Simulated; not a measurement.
# FeSnAs2O6, PBEsol: a self-consistent calculation at fixed positions

Program: an electronic-structure code (development build), plane waves with its own PAW datasets. The cell is a known structure type with other elements put in, at an estimated volume. It was generated, and needn't be a real material.

## Input

Lengths are in Å, energies in eV and positions fractional. Keys for the starting density, mixing and convergence are left out.

```yaml
crystal:
  lattice:
    - [5.26592928, 0.0, 0.0]
    - [-2.63296413, 4.56043079, 0.0]
    - [0.0, -3.04028381, 5.64702372]
  atoms:
    - { symbol: Fe, position: [0.0, 0.0, 0.0] }
    - { symbol: Sn, position: [0.5, 0.0, 0.5] }
    - { symbol: As, position: [0.2444, 0.4888, 0.7332] }
    - { symbol: As, position: [0.7556, 0.5112, 0.2668] }
    - { symbol: O, position: [0.5253, 0.4751, 0.7359] }
    - { symbol: O, position: [0.2608, 0.7861, 0.7359] }
    - { symbol: O, position: [0.9498, 0.2106, 0.7359] }
    - { symbol: O, position: [0.4747, 0.5249, 0.2641] }
    - { symbol: O, position: [0.7392, 0.2139, 0.2641] }
    - { symbol: O, position: [0.0502, 0.7894, 0.2641] }
kpoints:
  mp_grid: { grid: [4, 5, 3], shift: [0.0, 0.5, 0.0] }
magnetization:
  spin_polarized: false
scf:
  occupations: { method: cold, width: 0.1058 }
hamiltonian:
  pseudopotentials: { kind: paw }
  xc: pbesol
basis:
  ecutwfc: 420
```

## Result

- Free energy: -23372.8346 eV per cell, -2337.2835 eV per atom (its zero depends on the PAW datasets)
- Energy extrapolated to zero smearing: -23372.8494 eV per cell
- Valence electrons: 96
- k-points at the start of the run: 31
- Spin: not polarised

Electrons near each atom are the smooth valence density's integral over a sphere (radii in Å: Fe 1.40, Sn 1.40, As 1.40, O 0.95). The spheres may overlap, only waves up to 11 Å⁻¹ are summed, and the values aren't ionic charges.

| Atom | Electrons |
|---|---|
| Fe 1 | 15.00 |
| Sn 2 | 12.30 |
| As 3 | 18.32 |
| As 4 | 18.32 |
| O 5 | 5.96 |
| O 6 | 5.96 |
| O 7 | 5.96 |
| O 8 | 5.96 |
| O 9 | 5.96 |
| O 10 | 5.96 |

Long-wave Fourier components of the smooth valence density, as its integral over the cell times exp(-iG·r), in electrons:

| h k l | d, Å | Re | Im |
|---|---|---|---|
| 0 0 1 | 5.647 | -2.86 | 0.00 |
| 0 1 -1 | 4.404 | 2.80 | 0.00 |
| 1 0 0 | 4.404 | 2.80 | 0.00 |
| 1 -1 0 | 4.404 | 2.80 | 0.00 |
| 0 1 0 | 4.016 | -5.14 | 0.00 |
| 1 -1 1 | 4.016 | -5.14 | 0.00 |
| 1 0 -1 | 4.016 | -5.14 | 0.00 |
| 0 1 -2 | 3.103 | 44.8 | 0.00 |
| 1 0 1 | 3.103 | 44.8 | 0.00 |
| 1 -1 -1 | 3.103 | 44.8 | 0.00 |
| 0 0 2 | 2.824 | -25.0 | 0.00 |
| 0 1 1 | 2.720 | 8.31 | 0.00 |
| 1 0 -2 | 2.720 | 8.31 | 0.00 |
| 1 -1 2 | 2.720 | 8.31 | 0.00 |

This state isn't known to be the ground state.
